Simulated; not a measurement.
# KCrSe3, LDA with spin-orbit coupling: a self-consistent calculation at fixed positions

Program: an electronic-structure code (development build), plane waves with its own PAW datasets. The cell is a known structure type with other elements put in, at an estimated volume. It was generated, and needn't be a real material.

## Input

Lengths are in Å, energies in eV and positions fractional. Keys for the starting density, mixing and convergence are left out.

```yaml
crystal:
  lattice:
    - [4.922042, 0.0, 0.0]
    - [0.0, 4.85206, 0.0]
    - [-0.008629, 0.0, 4.886784]
  atoms:
    - { symbol: K, position: [0.9, 0.0, 0.8983] }
    - { symbol: Cr, position: [0.416, 0.5, 0.3803], spin: 3, spin_axis: [-0.64998, 0.2282, 0.72488] }
    - { symbol: Se, position: [0.3733, 0.0, 0.393] }
    - { symbol: Se, position: [0.3821, 0.5, 0.896] }
    - { symbol: Se, position: [0.8769, 0.5, 0.397] }
kpoints:
  mp_grid: { grid: [4, 4, 4], shift: [0.0, 0.5, 0.0] }
magnetization:
  noncollinear: true
  spin_orbit: true
scf:
  occupations: { method: fermi_dirac, width: 0.0899 }
hamiltonian:
  pseudopotentials: { kind: paw_fr }
  xc: lda
basis:
  ecutwfc: 420
```

## Result

- Free energy: -20971.6071 eV per cell, -4194.3214 eV per atom (its zero depends on the PAW datasets)
- Energy extrapolated to zero smearing: -20971.5513 eV per cell
- Valence electrons: 71
- k-points at the start of the run: 64
- Spin: spinor wavefunctions
- Total spin moment of the cell: about (-0.3, 1.7, 0.1) μB

Electrons near each atom are the smooth valence density's integral over a sphere (radii in Å: K 1.40, Cr 1.40, Se 1.40). The spheres may overlap, only waves up to 11 Å⁻¹ are summed, and the values aren't ionic charges. The spin moments are the program's own, under a smooth weight round each atom that overlaps its neighbours', so an atom can show some of a neighbour's spin and they needn't add up to the total.

| Atom | Electrons | Spin moment (x, y, z), μB |
|---|---|---|
| K 1 | 7.83 | 0.00, 0.00, 0.00 |
| Cr 2 | 13.62 | -0.33, 1.89, 0.06 |
| Se 3 | 14.96 | 0.01, -0.07, 0.00 |
| Se 4 | 14.97 | 0.01, -0.08, 0.00 |
| Se 5 | 14.99 | 0.01, -0.07, 0.00 |

Long-wave Fourier components of the smooth valence density, as its integral over the cell times exp(-iG·r), in electrons:

| h k l | d, Å | Re | Im |
|---|---|---|---|
| 1 0 0 | 4.922 | -14.4 | -11.3 |
| 0 0 1 | 4.887 | -13.7 | -12.3 |
| 0 1 0 | 4.852 | -18.4 | 0.00 |
| 1 0 -1 | 3.471 | 3.73 | -3.46 |
| 1 0 1 | 3.465 | 1.99 | 3.50 |
| 1 1 0 | 3.455 | 5.34 | -0.36 |
| 1 -1 0 | 3.455 | 5.34 | -0.36 |
| 0 1 1 | 3.443 | 2.69 | 2.87 |
| 0 1 -1 | 3.443 | 2.69 | -2.87 |
| 1 1 -1 | 2.823 | 27.1 | 5.54 |
| 1 -1 -1 | 2.823 | 27.1 | 5.54 |
| 1 1 1 | 2.820 | 3.26 | 26.9 |
| 1 -1 1 | 2.820 | 3.26 | 26.9 |
| 2 0 0 | 2.461 | 6.10 | 39.0 |

This state isn't known to be the ground state.
